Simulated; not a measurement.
# Ba3NiNb2O9, r2SCAN: a self-consistent calculation at fixed positions

Program: an electronic-structure code (development build), plane waves with its own PAW datasets. The cell is a known structure type with other elements put in, at an estimated volume. It was generated, and needn't be a real material.

## Input

Lengths are in Å, energies in eV and positions fractional. Keys for the starting density, mixing and convergence are left out.

```yaml
crystal:
  lattice:
    - [5.73859647, 0.0, 0.0]
    - [-2.86929823, 4.96977181, 0.0]
    - [0.0, 0.0, 7.04240518]
  atoms:
    - { symbol: Ba, position: [0.33333, 0.66667, 0.66814] }
    - { symbol: Ba, position: [0.66667, 0.33333, 0.33186] }
    - { symbol: Ba, position: [0.0, 0.0, 0.0] }
    - { symbol: Ni, position: [0.0, 0.0, 0.5] }
    - { symbol: Nb, position: [0.33333, 0.66667, 0.17921] }
    - { symbol: Nb, position: [0.66667, 0.33333, 0.82079] }
    - { symbol: O, position: [0.5, 0.0, 0.0] }
    - { symbol: O, position: [0.0, 0.5, 0.0] }
    - { symbol: O, position: [0.5, 0.5, 0.0] }
    - { symbol: O, position: [0.17061, 0.34122, 0.3257] }
    - { symbol: O, position: [0.65878, 0.82939, 0.3257] }
    - { symbol: O, position: [0.17061, 0.82939, 0.3257] }
    - { symbol: O, position: [0.34122, 0.17061, 0.6743] }
    - { symbol: O, position: [0.82939, 0.65878, 0.6743] }
    - { symbol: O, position: [0.82939, 0.17061, 0.6743] }
kpoints:
  mp_grid: { grid: [4, 4, 3], shift: [0.0, 0.0, 0.0] }
magnetization:
  spin_polarized: false
scf:
  occupations: { method: fermi_dirac }
  lower_state_search: "off"
hamiltonian:
  pseudopotentials: { kind: paw }
  xc: r2scan
basis:
  ecutwfc: 500
```

## Result

- Free energy: -38002.5453 eV per cell, -2533.5030 eV per atom (its zero depends on the PAW datasets)
- Energy extrapolated to zero smearing: -38002.4273 eV per cell
- Valence electrons: 128
- k-points at the start of the run: 9
- Spin: not polarised

Electrons near each atom are the smooth valence density's integral over a sphere (radii in Å: Ba 1.40, Ni 1.38, Nb 1.40, O 0.95). The spheres may overlap, only waves up to 11 Å⁻¹ are summed, and the values aren't ionic charges.

| Atom | Electrons |
|---|---|
| Ba 1 | 7.41 |
| Ba 2 | 7.41 |
| Ba 3 | 7.41 |
| Ni 4 | 17.55 |
| Nb 5 | 12.09 |
| Nb 6 | 12.09 |
| O 7 | 5.78 |
| O 8 | 5.78 |
| O 9 | 5.78 |
| O 10 | 5.76 |
| O 11 | 5.76 |
| O 12 | 5.76 |
| O 13 | 5.76 |
| O 14 | 5.76 |
| O 15 | 5.76 |

Long-wave Fourier components of the smooth valence density, as its integral over the cell times exp(-iG·r), in electrons:

| h k l | d, Å | Re | Im |
|---|---|---|---|
| 0 0 1 | 7.042 | -5.69 | 0.00 |
| 0 1 0 | 4.970 | 5.27 | 0.00 |
| 1 0 0 | 4.970 | 5.27 | 0.00 |
| 1 -1 0 | 4.970 | 5.27 | 0.00 |
| 0 1 1 | 4.061 | -4.12 | 0.00 |
| 0 1 -1 | 4.061 | -32.0 | 0.00 |
| 1 0 1 | 4.061 | -32.0 | 0.00 |
| 1 0 -1 | 4.061 | -4.12 | 0.00 |
| 1 -1 1 | 4.061 | -4.12 | 0.00 |
| 1 -1 -1 | 4.061 | -32.0 | 0.00 |
| 0 0 2 | 3.521 | 2.14 | 0.00 |
| 0 1 2 | 2.873 | 22.0 | 0.00 |
| 0 1 -2 | 2.873 | 8.93 | 0.00 |
| 1 0 2 | 2.873 | 8.93 | 0.00 |

This state isn't known to be the ground state.
